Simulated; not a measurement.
# TlPr3, PBE: a self-consistent calculation at fixed positions

Program: an electronic-structure code (development build), plane waves with its own PAW datasets. The cell is a slab in vacuum. It was generated, and needn't be a real material.

## Input

Lengths are in Å, energies in eV and positions fractional. Keys for the starting density, mixing and convergence are left out.

```yaml
crystal:
  lattice:
    - [4.9485, 0.0, 0.0]
    - [-0.243452, -5.015932, 0.0]
    - [0.0, 0.0, 19.47541423]
  atoms:
    - { symbol: Tl, position: [0.954657, 0.956447, 0.56355229] }
    - { symbol: Pr, position: [0.468016, 0.478958, 0.55640191] }
    - { symbol: Pr, position: [0.445789, 0.009683, 0.43644771] }
    - { symbol: Pr, position: [0.985749, 0.457542, 0.44426274] }
kpoints:
  mp_grid: { grid: [4, 4, 1], shift: [0.5, 0.0, 0.0] }
magnetization:
  spin_polarized: true
scf:
  occupations: { method: fermi_dirac, width: 0.0337 }
hamiltonian:
  pseudopotentials: { kind: paw }
  xc: pbe
efield:
  axis: 3
  dipole_correction: true
  amplitude: 0.178
basis:
  ecutwfc: 420
```

## Result

- Free energy: -32245.9189 eV per cell, -8061.4797 eV per atom (its zero depends on the PAW datasets)
- Energy extrapolated to zero smearing: -32245.8843 eV per cell
- Valence electrons: 52
- k-points at the start of the run: 8
- Spin: collinear
- Total spin moment of the cell: about 9.1 μB

Electrons near each atom are the smooth valence density's integral over a sphere (radii in Å: Tl 1.40, Pr 1.40). The spheres may overlap, only waves up to 11 Å⁻¹ are summed, and the values aren't ionic charges. The spin moments are the program's own, from other spheres that don't overlap.

| Atom | Electrons | Spin moment, μB |
|---|---|---|
| Tl 1 | 11.33 | -0.03 |
| Pr 2 | 10.49 | 2.53 |
| Pr 3 | 10.53 | 2.65 |
| Pr 4 | 10.56 | 2.61 |

Long-wave Fourier components of the smooth valence density, as its integral over the cell times exp(-iG·r), in electrons:

| h k l | d, Å | Re | Im |
|---|---|---|---|
| 0 0 1 | 19.475 | -47.3 | 0.06 |
| 0 0 2 | 9.738 | 34.9 | -0.30 |
| 0 0 3 | 6.492 | -18.6 | 0.64 |
| 0 1 0 | 5.016 | 0.97 | -1.48 |
| 1 0 0 | 4.943 | 1.30 | -1.21 |
| 0 0 4 | 4.869 | 2.81 | -0.87 |
| 0 1 1 | 4.857 | -2.29 | 1.68 |
| 0 1 -1 | 4.857 | 1.10 | 1.14 |
| 1 0 1 | 4.791 | -2.56 | 2.12 |
| 1 0 -1 | 4.791 | 0.20 | 0.11 |
| 0 1 2 | 4.459 | 2.57 | -1.69 |
| 0 1 -2 | 4.459 | -3.38 | -0.72 |
| 1 0 2 | 4.407 | 3.27 | -2.45 |
| 1 0 -2 | 4.407 | -1.51 | 0.73 |

This state isn't known to be the ground state. An open f shell has many self-consistent states, and a run often ends in a higher one.
